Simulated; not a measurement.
# YSi2, PBE: a self-consistent calculation at fixed positions

Program: an electronic-structure code (development build), plane waves with its own PAW datasets. The cell is a slab in vacuum. It was generated, and needn't be a real material.

## Input

Lengths are in Å, energies in eV and positions fractional. Keys for the starting density, mixing and convergence are left out.

```yaml
crystal:
  lattice:
    - [3.787755, 0.0, 0.0]
    - [-2.003419, 3.242744, 0.0]
    - [0.0, 0.0, 14.368365]
  atoms:
    - { symbol: "Y", position: [0.091205, 0.031268, 0.067303] }
    - { symbol: Si, position: [0.296611, 0.603127, 0.203539] }
    - { symbol: Si, position: [0.685827, 0.337678, 0.219114] }
kpoints:
  mp_grid: { grid: [6, 6, 1], shift: [0.0, 0.5, 0.0] }
magnetization:
  spin_polarized: false
scf:
  occupations: { method: fermi_dirac }
  lower_state_search: "off"
hamiltonian:
  pseudopotentials: { kind: paw }
  xc: pbe
basis:
  ecutwfc: 420
```

## Result

- Free energy: -5118.6024 eV per cell, -1706.2008 eV per atom (its zero depends on the PAW datasets)
- Energy extrapolated to zero smearing: -5118.5596 eV per cell
- Valence electrons: 19
- k-points at the start of the run: 18
- Spin: not polarised

Electrons near each atom are the smooth valence density's integral over a sphere (radii in Å: Y 1.40, Si 1.40). The spheres may overlap, only waves up to 11 Å⁻¹ are summed, and the values aren't ionic charges.

| Atom | Electrons |
|---|---|
| Y 1 | 8.91 |
| Si 2 | 3.97 |
| Si 3 | 3.88 |

Long-wave Fourier components of the smooth valence density, as its integral over the cell times exp(-iG·r), in electrons:

| h k l | d, Å | Re | Im |
|---|---|---|---|
| 0 0 1 | 14.368 | 11.4 | -11.7 |
| 0 0 2 | 7.184 | 0.50 | -10.1 |
| 0 0 3 | 4.790 | -1.03 | -4.01 |
| 0 0 4 | 3.592 | 0.83 | -3.64 |
| 1 -1 0 | 3.318 | 3.99 | -1.91 |
| 0 1 0 | 3.243 | 3.65 | -1.42 |
| 1 -1 1 | 3.233 | 3.70 | -2.67 |
| 1 -1 -1 | 3.233 | 5.14 | -0.75 |
| 1 0 0 | 3.222 | 3.80 | -3.10 |
| 0 1 1 | 3.163 | 3.63 | -1.54 |
| 0 1 -1 | 3.163 | 5.20 | -0.39 |
| 1 0 1 | 3.144 | 2.65 | -3.95 |
| 1 0 -1 | 3.144 | 5.20 | -1.69 |
| 1 -1 2 | 3.013 | 2.87 | -4.47 |

This state isn't known to be the ground state.
